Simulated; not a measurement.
# Bi2Cd2I2Se4, PBE: a self-consistent calculation at fixed positions

Program: an electronic-structure code (development build), plane waves with its own PAW datasets. The cell is strained, with displaced atoms. It was generated, and needn't be a real material.

## Input

Lengths are in Å, energies in eV and positions fractional. Keys for the starting density, mixing and convergence are left out.

```yaml
crystal:
  lattice:
    - [0.06855, 4.170981, 0.022992]
    - [7.270238, -1.973811, 0.184613]
    - [-0.125218, -0.053339, -10.575775]
  atoms:
    - { symbol: Bi, position: [0.337295, 0.620786, 0.312531] }
    - { symbol: Bi, position: [0.788652, 0.456605, 0.67428] }
    - { symbol: Cd, position: [0.985616, 0.003175, 0.504012] }
    - { symbol: Cd, position: [0.976088, 0.98869, 0.004482] }
    - { symbol: I, position: [0.348795, 0.723001, 0.914617] }
    - { symbol: I, position: [0.63491, 0.296136, 0.075861] }
    - { symbol: Se, position: [0.950998, 0.862118, 0.243844] }
    - { symbol: Se, position: [0.070085, 0.142917, 0.73646] }
    - { symbol: Se, position: [0.388204, 0.707916, 0.554064] }
    - { symbol: Se, position: [0.587028, 0.286702, 0.447138] }
kpoints:
  mp_grid: { grid: [5, 3, 2], shift: [0.0, 0.0, 0.5] }
magnetization:
  spin_polarized: false
scf:
  occupations: { method: methfessel_paxton, width: 0.2635 }
  lower_state_search: "off"
hamiltonian:
  pseudopotentials: { kind: paw }
  xc: pbe
basis:
  ecutwfc: 420
```

## Result

- Free energy: -78207.7017 eV per cell, -7820.7702 eV per atom (its zero depends on the PAW datasets)
- Energy extrapolated to zero smearing: -78207.7037 eV per cell
- Valence electrons: 168
- k-points at the start of the run: 15
- Spin: not polarised

Electrons near each atom are the smooth valence density's integral over a sphere (radii in Å: Bi 1.40, Cd 1.40, I 1.40, Se 1.40). The spheres may overlap, only waves up to 11 Å⁻¹ are summed, and the values aren't ionic charges.

| Atom | Electrons |
|---|---|
| Bi 1 | 12.67 |
| Bi 2 | 12.60 |
| Cd 3 | 18.56 |
| Cd 4 | 18.54 |
| I 5 | 15.08 |
| I 6 | 15.05 |
| Se 7 | 14.94 |
| Se 8 | 14.85 |
| Se 9 | 14.99 |
| Se 10 | 14.91 |

Long-wave Fourier components of the smooth valence density, as its integral over the cell times exp(-iG·r), in electrons:

| h k l | d, Å | Re | Im |
|---|---|---|---|
| 0 0 1 | 10.568 | -13.3 | 0.39 |
| 0 1 0 | 7.299 | 19.3 | 6.20 |
| 0 1 -1 | 6.117 | -0.74 | 3.55 |
| 0 1 1 | 5.901 | 18.9 | -0.74 |
| 0 0 2 | 5.284 | 28.5 | -5.79 |
| 0 1 -2 | 4.361 | 32.7 | -4.30 |
| 0 1 2 | 4.204 | 4.78 | -3.27 |
| 1 0 0 | 4.043 | 15.8 | 1.02 |
| 1 -1 0 | 3.976 | 21.5 | 0.63 |
| 1 0 -1 | 3.801 | -1.01 | -4.93 |
| 1 0 1 | 3.751 | 13.1 | 7.74 |
| 1 -1 1 | 3.723 | -14.3 | -5.82 |
| 1 -1 -1 | 3.720 | 10.5 | 1.58 |
| 0 2 0 | 3.649 | -8.79 | -1.02 |

This state isn't known to be the ground state.
